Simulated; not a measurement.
# Pd2Ag2S10K2, PBE: a self-consistent calculation at fixed positions

Program: an electronic-structure code (development build), plane waves with its own PAW datasets. The cell is a known structure type with other elements put in, then strained and with its atoms displaced. It was generated, and needn't be a real material.

## Input

Lengths are in Å, energies in eV and positions fractional. Keys for the starting density, mixing and convergence are left out.

```yaml
crystal:
  lattice:
    - [6.124549, 0.033461, -0.055536]
    - [0.039576, 7.305262, 0.250041]
    - [-1.977046, 0.287482, 8.563258]
  atoms:
    - { symbol: Pd, position: [0.499233, 0.995932, 0.504983] }
    - { symbol: Pd, position: [0.494426, 0.497303, 0.498586] }
    - { symbol: Ag, position: [0.117013, 0.263861, 0.600947] }
    - { symbol: Ag, position: [0.890383, 0.742853, 0.393428] }
    - { symbol: S, position: [0.730444, 0.247473, 0.633091] }
    - { symbol: S, position: [0.263298, 0.747677, 0.365669] }
    - { symbol: S, position: [0.722928, 0.236695, 0.902491] }
    - { symbol: S, position: [0.290604, 0.735271, 0.103183] }
    - { symbol: S, position: [0.035449, 0.749077, 0.669262] }
    - { symbol: S, position: [0.945102, 0.252057, 0.337229] }
    - { symbol: S, position: [0.31101, 0.996528, 0.717402] }
    - { symbol: S, position: [0.683847, 0.477992, 0.288296] }
    - { symbol: S, position: [0.688196, 0.997876, 0.283827] }
    - { symbol: S, position: [0.307175, 0.508645, 0.719257] }
    - { symbol: K, position: [0.264902, 0.261016, 0.033932] }
    - { symbol: K, position: [0.747069, 0.751505, 0.959163] }
kpoints:
  mp_grid: { grid: [3, 3, 2], shift: [0.5, 0.5, 0.5] }
magnetization:
  spin_polarized: false
scf:
  occupations: { method: fermi_dirac }
  lower_state_search: "off"
hamiltonian:
  pseudopotentials: { kind: paw }
  xc: pbe
basis:
  ecutwfc: 420
```

## Result

- Free energy: -41225.9634 eV per cell, -2576.6227 eV per atom (its zero depends on the PAW datasets)
- Energy extrapolated to zero smearing: -41225.9554 eV per cell
- Valence electrons: 152
- k-points at the start of the run: 9
- Spin: not polarised

Electrons near each atom are the smooth valence density's integral over a sphere (radii in Å: Pd 1.40, Ag 1.40, S 1.32, K 1.40). The spheres may overlap, only waves up to 11 Å⁻¹ are summed, and the values aren't ionic charges.

| Atom | Electrons |
|---|---|
| Pd 1 | 17.20 |
| Pd 2 | 17.33 |
| Ag 3 | 18.42 |
| Ag 4 | 18.41 |
| S 5 | 5.26 |
| S 6 | 5.31 |
| S 7 | 5.08 |
| S 8 | 5.09 |
| S 9 | 5.15 |
| S 10 | 5.26 |
| S 11 | 5.23 |
| S 12 | 5.30 |
| S 13 | 5.26 |
| S 14 | 5.26 |
| K 15 | 7.81 |
| K 16 | 7.81 |

Long-wave Fourier components of the smooth valence density, as its integral over the cell times exp(-iG·r), in electrons:

| h k l | d, Å | Re | Im |
|---|---|---|---|
| 0 0 1 | 8.530 | -54.8 | 0.22 |
| 0 1 0 | 7.292 | -2.83 | -0.04 |
| 1 0 0 | 5.954 | -8.32 | -0.69 |
| 0 1 1 | 5.742 | 21.9 | 1.21 |
| 1 0 -1 | 5.529 | -10.0 | 1.20 |
| 0 1 -1 | 5.362 | -18.7 | -0.63 |
| 1 1 0 | 4.673 | -15.8 | 3.38 |
| 1 -1 0 | 4.553 | 12.7 | 1.45 |
| 1 -1 -1 | 4.449 | 5.15 | 0.29 |
| 1 0 1 | 4.419 | 21.3 | 0.55 |
| 1 1 -1 | 4.363 | -1.28 | 2.46 |
| 0 0 2 | 4.265 | 31.7 | 0.61 |
| 1 0 -2 | 3.931 | 10.2 | -2.85 |
| 1 1 1 | 3.876 | 10.6 | -1.50 |

This state isn't known to be the ground state.
